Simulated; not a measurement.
# Si2Ag2SrNiCr2S4, a composed functional: a self-consistent calculation at fixed positions

Program: an electronic-structure code (development build), plane waves with its own PAW datasets. The cell is a stack of two films. It was generated, and needn't be a real material.

## Input

Lengths are in Å, energies in eV and positions fractional. Keys for the starting density, mixing and convergence are left out.

```yaml
crystal:
  lattice:
    - [3.992625, -0.039959, -0.015236]
    - [2.057498, -6.001356, -0.053224]
    - [-0.037633, 0.073569, 9.86123]
  atoms:
    - { symbol: Si, position: [0.055413, 0.218539, 0.227335] }
    - { symbol: Si, position: [0.188249, 0.838971, 0.331512] }
    - { symbol: Ag, position: [0.372809, 0.471092, 0.167638] }
    - { symbol: Ag, position: [0.864612, 0.630334, 0.39615] }
    - { symbol: Sr, position: [0.739167, 0.863021, 0.061585] }
    - { symbol: Ni, position: [0.259572, 0.764123, 0.812687] }
    - { symbol: Cr, position: [0.98999, 0.181502, 0.944924] }
    - { symbol: Cr, position: [0.381152, 0.363226, 0.673595] }
    - { symbol: S, position: [0.624251, 0.01639, 0.791296] }
    - { symbol: S, position: [0.822582, 0.492947, 0.811955] }
    - { symbol: S, position: [0.952238, 0.241914, 0.540013] }
    - { symbol: S, position: [0.215486, 0.722672, 0.601815] }
kpoints:
  mp_grid: { grid: [5, 3, 2], shift: [0.0, 0.0, 0.5] }
magnetization:
  spin_polarized: false
scf:
  occupations: { method: fermi_dirac, width: 0.0165 }
  lower_state_search: "off"
hamiltonian:
  pseudopotentials: { kind: paw }
  xc: { exchange: slater, correlation: pbe }
basis:
  ecutwfc: 420
```

## Result

- Free energy: -35147.7728 eV per cell, -2928.9811 eV per atom (its zero depends on the PAW datasets)
- Energy extrapolated to zero smearing: -35147.7658 eV per cell
- Valence electrons: 126
- k-points at the start of the run: 15
- Spin: not polarised

Electrons near each atom are the smooth valence density's integral over a sphere (radii in Å: Si 1.40, Ag 1.40, Sr 1.40, Ni 1.38, Cr 1.40, S 1.32). The spheres may overlap, only waves up to 11 Å⁻¹ are summed, and the values aren't ionic charges.

| Atom | Electrons |
|---|---|
| Si 1 | 3.07 |
| Si 2 | 3.27 |
| Ag 3 | 18.06 |
| Ag 4 | 18.16 |
| Sr 5 | 8.17 |
| Ni 6 | 17.77 |
| Cr 7 | 13.12 |
| Cr 8 | 13.39 |
| S 9 | 5.23 |
| S 10 | 5.29 |
| S 11 | 5.07 |
| S 12 | 5.35 |

Long-wave Fourier components of the smooth valence density, as its integral over the cell times exp(-iG·r), in electrons:

| h k l | d, Å | Re | Im |
|---|---|---|---|
| 0 0 1 | 9.860 | 8.54 | 10.8 |
| 0 1 0 | 5.980 | -23.0 | 9.92 |
| 0 1 -1 | 5.147 | 11.3 | -19.5 |
| 0 1 1 | 5.080 | 15.4 | 6.63 |
| 0 0 2 | 4.930 | -13.2 | 6.18 |
| 0 1 -2 | 3.832 | 32.8 | -16.8 |
| 1 1 0 | 3.810 | 10.6 | 9.74 |
| 0 1 2 | 3.776 | -7.48 | 3.01 |
| 1 0 0 | 3.764 | 6.27 | -14.0 |
| 1 1 -1 | 3.568 | 10.1 | -19.5 |
| 1 1 1 | 3.540 | 21.7 | 12.3 |
| 1 0 -1 | 3.519 | -17.4 | -3.55 |
| 1 0 1 | 3.514 | 10.9 | -8.66 |
| 0 0 3 | 3.287 | -9.68 | -12.1 |

This state isn't known to be the ground state.
